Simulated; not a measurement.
# ZnCl2, PBE: a self-consistent calculation at fixed positions

Program: an electronic-structure code (development build), plane waves with its own PAW datasets. The cell is a known structure type with other elements put in, then strained and with its atoms displaced. It was generated, and needn't be a real material.

## Input

Lengths are in Å, energies in eV and positions fractional. Keys for the starting density, mixing and convergence are left out.

```yaml
crystal:
  lattice:
    - [3.770102, -0.015411, -0.057916]
    - [-1.898397, 3.246055, 0.067673]
    - [-0.083345, -2.087698, 5.951386]
  atoms:
    - { symbol: Zn, position: [0.00536, 0.998631, 0.003363] }
    - { symbol: Cl, position: [0.247507, 0.493425, 0.747404] }
    - { symbol: Cl, position: [0.759079, 0.502914, 0.256696] }
kpoints:
  mp_grid: { grid: [6, 6, 3], shift: [0.5, 0.0, 0.0] }
magnetization:
  spin_polarized: false
scf:
  occupations: { method: fermi_dirac }
  lower_state_search: "off"
hamiltonian:
  pseudopotentials: { kind: paw }
  xc: pbe
basis:
  ecutwfc: 420
```

## Result

- Free energy: -5480.9267 eV per cell, -1826.9756 eV per atom (its zero depends on the PAW datasets)
- Energy extrapolated to zero smearing: -5480.9267 eV per cell
- Valence electrons: 26
- k-points at the start of the run: 54
- Spin: not polarised

Electrons near each atom are the smooth valence density's integral over a sphere (radii in Å: Zn 1.40, Cl 1.28). The spheres may overlap, only waves up to 11 Å⁻¹ are summed, and the values aren't ionic charges.

| Atom | Electrons |
|---|---|
| Zn 1 | 10.80 |
| Cl 2 | 6.13 |
| Cl 3 | 6.14 |

Long-wave Fourier components of the smooth valence density, as the integral over the cell of the density times exp(-iG·r), in electrons:

| h k l | d, Å | Re | Im |
|---|---|---|---|
| 0 0 1 | 5.974 | 10.2 | -0.21 |
| 1 -1 0 | 3.237 | 8.59 | -0.36 |
| 1 0 0 | 3.186 | 8.83 | -0.29 |
| 0 1 -1 | 3.173 | 8.53 | 0.25 |
| 0 1 0 | 3.068 | 1.23 | -0.01 |
| 1 0 -1 | 3.067 | 1.23 | -0.05 |
| 1 -1 1 | 3.033 | 1.29 | -0.21 |
| 0 0 2 | 2.987 | 1.42 | -0.18 |
| 1 -1 -1 | 2.690 | 13.7 | -0.28 |
| 1 0 1 | 2.611 | 13.3 | -0.61 |
| 0 1 -2 | 2.595 | 13.2 | 0.60 |
| 0 1 1 | 2.431 | 7.60 | -0.09 |
| 1 0 -2 | 2.424 | 7.40 | 0.06 |
| 1 -1 2 | 2.370 | 7.44 | -0.63 |

This state isn't known to be the ground state.
